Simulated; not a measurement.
# TmCl2, PBE +U with spin-orbit coupling: a self-consistent calculation at fixed positions

Program: an electronic-structure code (development build), plane waves with its own PAW datasets. The cell is a known structure type with other elements put in, at an estimated volume, with no exact symmetry. It was generated, and needn't be a real material.

## Input

Lengths are in Å, energies in eV and positions fractional. Keys for the starting density, mixing and convergence are left out.

```yaml
crystal:
  lattice:
    - [0.0, 3.30723034, 3.30723034]
    - [3.30723034, 0.0, 3.30723034]
    - [3.30723034, 3.30723034, 0.0]
  atoms:
    - { symbol: Tm, position: [0.990521624, 0.004476678, 0.007293812] }
    - { symbol: Cl, position: [0.241882584, 0.275935008, 0.225806822] }
    - { symbol: Cl, position: [0.752032282, 0.753091058, 0.7431269] }
kpoints:
  mp_grid: { grid: [5, 5, 5], shift: [0.0, 0.0, 0.0] }
magnetization:
  noncollinear: true
  spin_orbit: true
scf:
  occupations: { method: fermi_dirac }
hamiltonian:
  pseudopotentials: { kind: paw_fr }
  xc: pbe
  hubbard:
    projectors: all-electron-ortho-atomic
    sites: [{ species: Tm, l: f, u: 5.28, j: 0.56 }]
basis:
  ecutwfc: 420
```

## Result

- Free energy: -15090.8064 eV per cell, -5030.2688 eV per atom (its zero depends on the PAW datasets)
- Energy extrapolated to zero smearing: -15090.7358 eV per cell
- Valence electrons: 37
- k-points at the start of the run: 63
- Spin: spinor wavefunctions, with every site's spin moment under 0.01 μB

Electrons near each atom are the smooth valence density's integral over a sphere (radii in Å: Tm 1.40, Cl 1.28). The spheres may overlap, only waves up to 11 Å⁻¹ are summed, and the values aren't ionic charges.

| Atom | Electrons |
|---|---|
| Tm 1 | 20.89 |
| Cl 2 | 6.30 |
| Cl 3 | 6.29 |

Eigenvalues of the Hubbard occupation matrices (spin and orbital together):

- Tm 1 4f: 0.49 0.49 1.00 1.00 1.00 1.00 1.00 1.00 1.00 1.00 1.00 1.00 1.00 1.00

Long-wave Fourier components of the smooth valence density, as the integral over the cell of the density times exp(-iG·r), in electrons:

| h k l | d, Å | Re | Im |
|---|---|---|---|
| 0 0 1 | 3.819 | 18.3 | -0.77 |
| 0 1 0 | 3.819 | 17.2 | -0.44 |
| 1 0 0 | 3.819 | 18.1 | 1.07 |
| 1 1 1 | 3.819 | 17.7 | -0.26 |
| 0 1 1 | 3.307 | 8.62 | -1.30 |
| 1 0 1 | 3.307 | 8.75 | -0.72 |
| 1 1 0 | 3.307 | 8.68 | 1.12 |
| 1 2 1 | 2.339 | 17.9 | -0.87 |
| 2 1 1 | 2.339 | 18.0 | 0.81 |
| 0 1 -1 | 2.339 | 17.9 | -0.59 |
| 1 0 -1 | 2.339 | 17.9 | 1.07 |
| 1 1 2 | 2.339 | 17.9 | -0.27 |
| 1 -1 0 | 2.339 | 17.9 | 1.67 |
| 1 1 -1 | 1.994 | 11.5 | 0.95 |

A later search on this cell and these settings reached a state 497 meV per atom lower, so the state above isn't the ground state. An open f shell has many self-consistent states, and a run often ends in a higher one.
